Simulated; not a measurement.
# Cd2Ti2O6, BLYP: a self-consistent calculation at fixed positions

Program: an electronic-structure code (development build), plane waves with its own PAW datasets. The cell is strained, with displaced atoms. It was generated, and needn't be a real material.

## Input

Lengths are in Å, energies in eV and positions fractional. Keys for the starting density, mixing and convergence are left out.

```yaml
crystal:
  lattice:
    - [2.44181, -1.862859, -4.411626]
    - [-0.056665, 3.01768, -4.393707]
    - [3.440401, 1.730071, 4.397688]
  atoms:
    - { symbol: Cd, position: [0.308328, 0.372588, 0.044814] }
    - { symbol: Cd, position: [0.645726, 0.66842, 0.97244] }
    - { symbol: Ti, position: [0.215502, 0.116423, 0.466616] }
    - { symbol: Ti, position: [0.912918, 0.789989, 0.514233] }
    - { symbol: O, position: [0.542289, 0.995871, 0.793399] }
    - { symbol: O, position: [0.255086, 0.538584, 0.785866] }
    - { symbol: O, position: [0.010042, 0.255417, 0.77645] }
    - { symbol: O, position: [0.444952, 0.067086, 0.255807] }
    - { symbol: O, position: [0.741275, 0.451027, 0.230414] }
    - { symbol: O, position: [0.043602, 0.745563, 0.267035] }
kpoints:
  mp_grid: { grid: [4, 4, 4], shift: [0.5, 0.0, 0.0] }
magnetization:
  spin_polarized: false
scf:
  occupations: { method: methfessel_paxton, width: 0.0224 }
  lower_state_search: "off"
hamiltonian:
  pseudopotentials: { kind: paw }
  xc: blyp
basis:
  ecutwfc: 420
```

## Result

- Free energy: -24967.7244 eV per cell, -2496.7724 eV per atom (its zero depends on the PAW datasets)
- Energy extrapolated to zero smearing: -24967.7244 eV per cell
- Valence electrons: 100
- k-points at the start of the run: 32
- Spin: not polarised

Electrons near each atom are the smooth valence density's integral over a sphere (radii in Å: Cd 1.40, Ti 1.40, O 0.95). The spheres may overlap, only waves up to 11 Å⁻¹ are summed, and the values aren't ionic charges.

| Atom | Electrons |
|---|---|
| Cd 1 | 19.88 |
| Cd 2 | 19.13 |
| Ti 3 | 10.99 |
| Ti 4 | 11.32 |
| O 5 | 5.65 |
| O 6 | 5.72 |
| O 7 | 5.77 |
| O 8 | 5.68 |
| O 9 | 5.64 |
| O 10 | 5.83 |

Long-wave Fourier components of the smooth valence density, as its integral over the cell times exp(-iG·r), in electrons:

| h k l | d, Å | Re | Im |
|---|---|---|---|
| 0 0 1 | 4.955 | 17.6 | -3.13 |
| 1 0 0 | 4.511 | -6.33 | -8.55 |
| 0 1 0 | 4.458 | -10.8 | 2.73 |
| 1 1 -1 | 4.401 | -10.6 | -1.65 |
| 0 1 -1 | 3.986 | -24.7 | -2.06 |
| 1 0 -1 | 3.983 | -22.5 | 1.37 |
| 1 1 0 | 3.897 | -25.3 | 2.05 |
| 1 0 1 | 2.927 | -22.5 | 2.02 |
| 1 1 -2 | 2.901 | -21.0 | 0.79 |
| 0 1 1 | 2.897 | -24.0 | -0.23 |
| 1 -1 0 | 2.741 | 24.1 | -3.34 |
| 2 1 -1 | 2.686 | 23.3 | -0.53 |
| 1 2 -1 | 2.664 | 27.4 | -0.36 |
| 0 1 -2 | 2.523 | -0.72 | 0.83 |

This state isn't known to be the ground state.
